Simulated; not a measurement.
# Ba2I2F2Sn4Ru2, PBE: a self-consistent calculation at fixed positions

Program: an electronic-structure code (development build), plane waves with its own PAW datasets. The cell is a stack of two films. It was generated, and needn't be a real material.

## Input

Lengths are in Å, energies in eV and positions fractional. Keys for the starting density, mixing and convergence are left out.

```yaml
crystal:
  lattice:
    - [4.939761, 0.013302, -0.017441]
    - [-0.411148, -8.070952, 0.150995]
    - [-0.026079, -0.135648, 7.442318]
  atoms:
    - { symbol: Ba, position: [0.488941, 0.254683, 0.412258] }
    - { symbol: Ba, position: [0.957202, 0.915449, 0.138887] }
    - { symbol: I, position: [0.469905, 0.755009, 0.417835] }
    - { symbol: I, position: [0.947837, 0.452145, 0.127542] }
    - { symbol: F, position: [0.941864, 0.077699, 0.405296] }
    - { symbol: F, position: [0.47922, 0.059656, 0.144883] }
    - { symbol: Sn, position: [0.468367, 0.30901, 0.771169] }
    - { symbol: Sn, position: [0.592981, 0.736723, 0.838014] }
    - { symbol: Sn, position: [0.173344, 0.979643, 0.787062] }
    - { symbol: Sn, position: [0.03009, 0.552979, 0.711317] }
    - { symbol: Ru, position: [0.633556, 0.997346, 0.702859], spin: 2.0 }
    - { symbol: Ru, position: [0.981686, 0.265387, 0.893837], spin: 2.0 }
kpoints:
  mp_grid: { grid: [4, 3, 3], shift: [0.0, 0.5, 0.0] }
magnetization:
  spin_polarized: true
scf:
  occupations: { method: fermi_dirac }
hamiltonian:
  pseudopotentials: { kind: paw }
  xc: pbe
basis:
  ecutwfc: 420
```

## Result

- Free energy: -64396.6150 eV per cell, -5366.3846 eV per atom (its zero depends on the PAW datasets)
- Energy extrapolated to zero smearing: -64396.5353 eV per cell
- Valence electrons: 156
- k-points at the start of the run: 19
- Spin: collinear, with every site's spin moment under 0.01 μB

Electrons near each atom are the smooth valence density's integral over a sphere (radii in Å: Ba 1.40, I 1.40, F 0.96, Sn 1.40, Ru 1.40). The spheres may overlap, only waves up to 11 Å⁻¹ are summed, and the values aren't ionic charges.

| Atom | Electrons |
|---|---|
| Ba 1 | 7.46 |
| Ba 2 | 7.47 |
| I 3 | 15.11 |
| I 4 | 15.28 |
| F 5 | 6.68 |
| F 6 | 6.67 |
| Sn 7 | 12.48 |
| Sn 8 | 12.52 |
| Sn 9 | 12.60 |
| Sn 10 | 12.24 |
| Ru 11 | 15.50 |
| Ru 12 | 15.45 |

Long-wave Fourier components of the smooth valence density, as its integral over the cell times exp(-iG·r), in electrons:

| h k l | d, Å | Re | Im |
|---|---|---|---|
| 0 1 0 | 8.066 | 13.3 | -6.75 |
| 0 0 1 | 7.438 | 9.62 | 32.5 |
| 0 1 1 | 5.571 | -4.21 | -8.05 |
| 0 1 -1 | 5.371 | -11.1 | -17.6 |
| 1 0 0 | 4.933 | -0.95 | 7.88 |
| 1 -1 0 | 4.312 | -16.5 | 16.6 |
| 1 0 -1 | 4.121 | 21.5 | 8.48 |
| 1 1 0 | 4.112 | -18.8 | -15.3 |
| 1 0 1 | 4.101 | 24.6 | -1.79 |
| 0 2 0 | 4.033 | 3.72 | 7.49 |
| 1 -1 -1 | 3.770 | -1.48 | -8.60 |
| 0 0 2 | 3.719 | -29.8 | 13.3 |
| 1 -1 1 | 3.692 | -3.99 | -1.62 |
| 1 1 1 | 3.621 | -16.1 | -19.6 |

This state isn't known to be the ground state.
